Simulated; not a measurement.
# WSi4Ti2, PBE: a self-consistent calculation at fixed positions

Program: an electronic-structure code (development build), plane waves with its own PAW datasets. The cell is a known structure type with other elements put in, at an estimated volume. It was generated, and needn't be a real material.

## Input

Lengths are in Å, energies in eV and positions fractional. Keys for the starting density, mixing and convergence are left out.

```yaml
crystal:
  lattice:
    - [-3.117666, 3.117666, 2.547271]
    - [3.117666, -3.117666, 2.547271]
    - [3.117666, 3.117666, -2.547271]
  atoms:
    - { symbol: W, position: [0.0, 0.0, 0.0] }
    - { symbol: Si, position: [0.303, 0.303, 0.606] }
    - { symbol: Si, position: [0.303, 0.697, 0.0] }
    - { symbol: Si, position: [0.697, 0.697, 0.394] }
    - { symbol: Si, position: [0.697, 0.303, 0.0] }
    - { symbol: Ti, position: [0.75, 0.25, 0.5] }
    - { symbol: Ti, position: [0.25, 0.75, 0.5] }
kpoints:
  mp_grid: { grid: [5, 5, 4], shift: [0.5, 0.5, 0.0] }
magnetization:
  spin_polarized: false
scf:
  occupations: { method: methfessel_paxton, width: 0.2306 }
  lower_state_search: "off"
hamiltonian:
  pseudopotentials: { kind: paw }
  xc: pbe
basis:
  ecutwfc: 420
```

## Result

- Free energy: -17928.4375 eV per cell, -2561.2054 eV per atom (its zero depends on the PAW datasets)
- Energy extrapolated to zero smearing: -17928.4351 eV per cell
- Valence electrons: 54
- k-points at the start of the run: 33
- Spin: not polarised

Electrons near each atom are the smooth valence density's integral over a sphere (radii in Å: W 1.40, Si 1.40, Ti 1.40). The spheres may overlap, only waves up to 11 Å⁻¹ are summed, and the values aren't ionic charges.

| Atom | Electrons |
|---|---|
| W 1 | 12.25 |
| Si 2 | 3.73 |
| Si 3 | 3.73 |
| Si 4 | 3.73 |
| Si 5 | 3.73 |
| Ti 6 | 11.51 |
| Ti 7 | 11.51 |

Long-wave Fourier components of the smooth valence density, as its integral over the cell times exp(-iG·r), in electrons:

| h k l | d, Å | Re | Im |
|---|---|---|---|
| 0 0 1 | 4.409 | -7.69 | 0.00 |
| 1 -1 0 | 4.409 | -7.69 | 0.00 |
| 0 1 0 | 3.945 | 6.99 | 0.00 |
| 0 1 -1 | 3.945 | 6.99 | 0.00 |
| 1 0 0 | 3.945 | 6.99 | 0.00 |
| 1 0 -1 | 3.945 | 6.99 | 0.00 |
| 1 -1 1 | 3.118 | 19.1 | 0.00 |
| 1 -1 -1 | 3.118 | 19.1 | 0.00 |
| 1 1 -1 | 2.547 | -4.27 | 0.00 |
| 0 1 1 | 2.446 | 6.03 | 0.00 |
| 0 1 -2 | 2.446 | 6.03 | 0.00 |
| 1 0 1 | 2.446 | 6.03 | 0.00 |
| 1 0 -2 | 2.446 | 6.03 | 0.00 |
| 1 -2 0 | 2.446 | 6.03 | 0.00 |

This state isn't known to be the ground state.
